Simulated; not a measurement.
# ONH, BLYP: a self-consistent calculation at fixed positions

Program: an electronic-structure code (development build), plane waves with its own PAW datasets. The system is an isolated atom, molecule or cluster in a periodic box.

## Input

Lengths are in Å, energies in eV and positions fractional. Keys for the starting density, mixing and convergence are left out.

```yaml
crystal:
  lattice:
    - [11.380345, 0.0, 0.0]
    - [0.0, 11.082255, 0.0]
    - [0.0, 0.0, 11.497741]
  atoms:
    - { symbol: O, position: [0.446862189, 0.458881892, 0.557700415] }
    - { symbol: "N", position: [0.513571901, 0.541118108, 0.530841384] }
    - { symbol: H, position: [0.553137811, 0.537936478, 0.442299585] }
kpoints:
  mp_grid: { grid: [1, 1, 1], shift: [0.0, 0.0, 0.0] }
magnetization:
  spin_polarized: false
scf:
  occupations: { method: fixed }
  lower_state_search: "off"
hamiltonian:
  pseudopotentials: { kind: paw }
  xc: blyp
basis:
  ecutwfc: 420
```

## Result

- Free energy: -967.1502 eV per cell, -322.3834 eV per atom (its zero depends on the PAW datasets)
- Valence electrons: 12
- k-points at the start of the run: 1
- Spin: not polarised

Electrons near each atom are the smooth valence density's integral over a sphere (radii in Å: O 0.95, N 1.02, H 0.66). The spheres may overlap, only waves up to 11 Å⁻¹ are summed, and the values aren't ionic charges.

| Atom | Electrons |
|---|---|
| O 1 | 5.86 |
| N 2 | 5.43 |
| H 3 | 0.83 |

Long-wave Fourier components of the smooth valence density, as its integral over the cell times exp(-iG·r), in electrons:

| h k l | d, Å | Re | Im |
|---|---|---|---|
| 0 0 1 | 11.498 | -11.1 | 2.80 |
| 1 0 0 | 11.380 | -11.3 | -1.27 |
| 0 1 0 | 11.082 | -11.2 | -0.05 |
| 1 0 1 | 8.088 | 11.1 | -1.48 |
| 1 0 -1 | 8.088 | 9.74 | 3.76 |
| 0 1 1 | 7.979 | 10.7 | -2.61 |
| 0 1 -1 | 7.979 | 10.1 | 2.62 |
| 1 1 0 | 7.940 | 9.83 | 1.19 |
| 1 -1 0 | 7.940 | 11.2 | 1.20 |
| 1 1 1 | 6.533 | -10.1 | 1.25 |
| 1 1 -1 | 6.533 | -8.19 | -3.29 |
| 1 -1 1 | 6.533 | -10.8 | 1.51 |
| 1 -1 -1 | 6.533 | -10.0 | -3.75 |
| 0 0 2 | 5.749 | 8.73 | -4.89 |

This state isn't known to be the ground state.
